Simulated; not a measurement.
# F3CsMn, a composed functional: a self-consistent calculation at fixed positions

Program: an electronic-structure code (development build), plane waves with its own PAW datasets. The cell is a known structure type with other elements put in, then strained and with its atoms displaced. It was generated, and needn't be a real material.

## Input

Lengths are in Å, energies in eV and positions fractional. Keys for the starting density, mixing and convergence are left out.

```yaml
crystal:
  lattice:
    - [4.363828, -0.000276, -0.007291]
    - [-0.000276, 4.361578, -0.007863]
    - [-0.007291, -0.007863, 4.319342]
  atoms:
    - { symbol: F, position: [0.511834, 0.015223, 0.968559] }
    - { symbol: F, position: [0.956652, 0.48623, 0.992367] }
    - { symbol: F, position: [0.971832, 0.007919, 0.491564] }
    - { symbol: Cs, position: [0.460212, 0.497134, 0.484348] }
    - { symbol: Mn, position: [0.04963, 0.986018, 0.095605], spin: 4.5 }
kpoints:
  mp_grid: { grid: [3, 3, 3], shift: [0, 0, 0] }
magnetization:
  spin_polarized: true
scf:
  occupations: { method: fermi_dirac }
hamiltonian:
  pseudopotentials: { kind: paw }
  xc:
    exchange: pbe
    correlation: pbe
    exx: { coeff: 0.491, omega: 0.156 }
basis:
  ecutwfc: 420
```

## Result

The hybrid ran on the mesh above. Its free energy and density were then corrected to a 4×4×4 mesh, by adding the change that a PBE run showed between the two meshes.

- Free energy: -12008.1985 eV per cell, -2401.6397 eV per atom (its zero depends on the PAW datasets)
- Valence electrons: 45
- k-points at the start of the run: 14
- Spin: collinear
- Total spin moment of the cell: about 5.0 μB

Electrons near each atom are the smooth valence density's integral over a sphere (radii in Å: F 0.96, Cs 1.40, Mn 1.40). The spheres may overlap, only waves up to 11 Å⁻¹ are summed, and the values aren't ionic charges. The spin moments are the program's own, from other spheres that don't overlap.

| Atom | Electrons | Spin moment, μB |
|---|---|---|
| F 1 | 6.77 | 0.04 |
| F 2 | 6.77 | 0.04 |
| F 3 | 6.87 | 0.07 |
| Cs 4 | 6.73 | 0.00 |
| Mn 5 | 14.41 | 3.83 |

Long-wave Fourier components of the smooth valence density, as its integral over the cell times exp(-iG·r), in electrons:

| h k l | d, Å | Re | Im |
|---|---|---|---|
| 1 0 0 | 4.364 | 12.6 | -1.66 |
| 0 1 0 | 4.362 | 13.2 | -0.52 |
| 0 0 1 | 4.319 | 11.2 | -6.11 |
| 1 -1 0 | 3.085 | 6.98 | -3.24 |
| 1 1 0 | 3.085 | 7.95 | -1.81 |
| 1 0 -1 | 3.075 | 7.57 | 5.56 |
| 0 1 -1 | 3.075 | 5.32 | 5.13 |
| 1 0 1 | 3.065 | 3.54 | -7.41 |
| 0 1 1 | 3.063 | 6.55 | -4.98 |
| 1 1 -1 | 2.516 | -7.67 | 3.01 |
| 1 -1 1 | 2.511 | -11.3 | -12.1 |
| 1 -1 -1 | 2.510 | -7.56 | 0.93 |
| 1 1 1 | 2.504 | -9.94 | -10.5 |
| 2 0 0 | 2.182 | 20.0 | -1.21 |

This state isn't known to be the ground state.
